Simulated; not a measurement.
# OsF6KAs, a composed functional: a self-consistent calculation at fixed positions

Program: an electronic-structure code (development build), plane waves with its own PAW datasets. The cell is a crystal's, with a point defect. It was generated, and needn't be a real material.

## Input

Lengths are in Å, energies in eV and positions fractional. Keys for the starting density, mixing and convergence are left out.

```yaml
crystal:
  lattice:
    - [5.281273, -0.01334, -0.159808]
    - [-0.673326, 5.526198, -0.038298]
    - [-0.815129, -0.845127, 5.336222]
  atoms:
    - { symbol: Os, position: [0.002855, 0.008669, 0.994426] }
    - { symbol: F, position: [0.718571, 0.785175, 0.109654] }
    - { symbol: F, position: [0.118164, 0.726871, 0.798339] }
    - { symbol: F, position: [0.786907, 0.096769, 0.717087] }
    - { symbol: F, position: [0.291051, 0.217247, 0.894361] }
    - { symbol: F, position: [0.9133, 0.287351, 0.220828] }
    - { symbol: F, position: [0.216494, 0.896276, 0.283297] }
    - { symbol: K, position: [0.514597, 0.515647, 0.50773] }
    - { symbol: As, position: [0.502953, 0.986375, 0.019901] }
kpoints:
  mp_grid: { grid: [4, 4, 4], shift: [0.0, 0.5, 0.5] }
magnetization:
  spin_polarized: false
scf:
  occupations: { method: fermi_dirac }
  lower_state_search: "off"
hamiltonian:
  pseudopotentials: { kind: paw }
  xc: { exchange: { slater: 0.41, rpw86: 0.59 }, correlation: pbe }
total_charge: 1
basis:
  ecutwfc: 420
```

## Result

- Free energy: -22449.7223 eV per cell, -2494.4136 eV per atom (its zero depends on the PAW datasets)
- Energy extrapolated to zero smearing: -22449.6315 eV per cell
- Valence electrons: 81
- k-points at the start of the run: 32
- Spin: not polarised

Electrons near each atom are the smooth valence density's integral over a sphere (radii in Å: Os 1.40, F 0.96, K 1.40, As 1.40). The spheres may overlap, only waves up to 11 Å⁻¹ are summed, and the values aren't ionic charges.

| Atom | Electrons |
|---|---|
| Os 1 | 15.27 |
| F 2 | 6.75 |
| F 3 | 6.63 |
| F 4 | 6.69 |
| F 5 | 6.70 |
| F 6 | 6.62 |
| F 7 | 6.64 |
| K 8 | 7.75 |
| As 9 | 14.37 |

Long-wave Fourier components of the smooth valence density, as its integral over the cell times exp(-iG·r), in electrons:

| h k l | d, Å | Re | Im |
|---|---|---|---|
| 0 1 0 | 5.446 | 29.2 | 1.32 |
| 0 0 1 | 5.300 | 28.6 | -1.08 |
| 1 0 0 | 5.138 | 3.59 | -0.36 |
| 0 1 -1 | 4.164 | 25.6 | 0.96 |
| 1 0 -1 | 4.122 | 2.94 | -1.82 |
| 1 -1 0 | 4.059 | 3.03 | 2.02 |
| 0 1 1 | 3.514 | 28.7 | -0.34 |
| 1 1 0 | 3.482 | 7.21 | -2.70 |
| 1 0 1 | 3.369 | 7.13 | -0.62 |
| 1 1 -1 | 3.300 | 1.99 | -2.81 |
| 1 -1 -1 | 3.274 | 0.46 | -1.01 |
| 1 -1 1 | 3.174 | 1.05 | 2.53 |
| 0 2 0 | 2.723 | 6.19 | 0.90 |
| 0 0 2 | 2.650 | 5.33 | -1.12 |

This state isn't known to be the ground state.
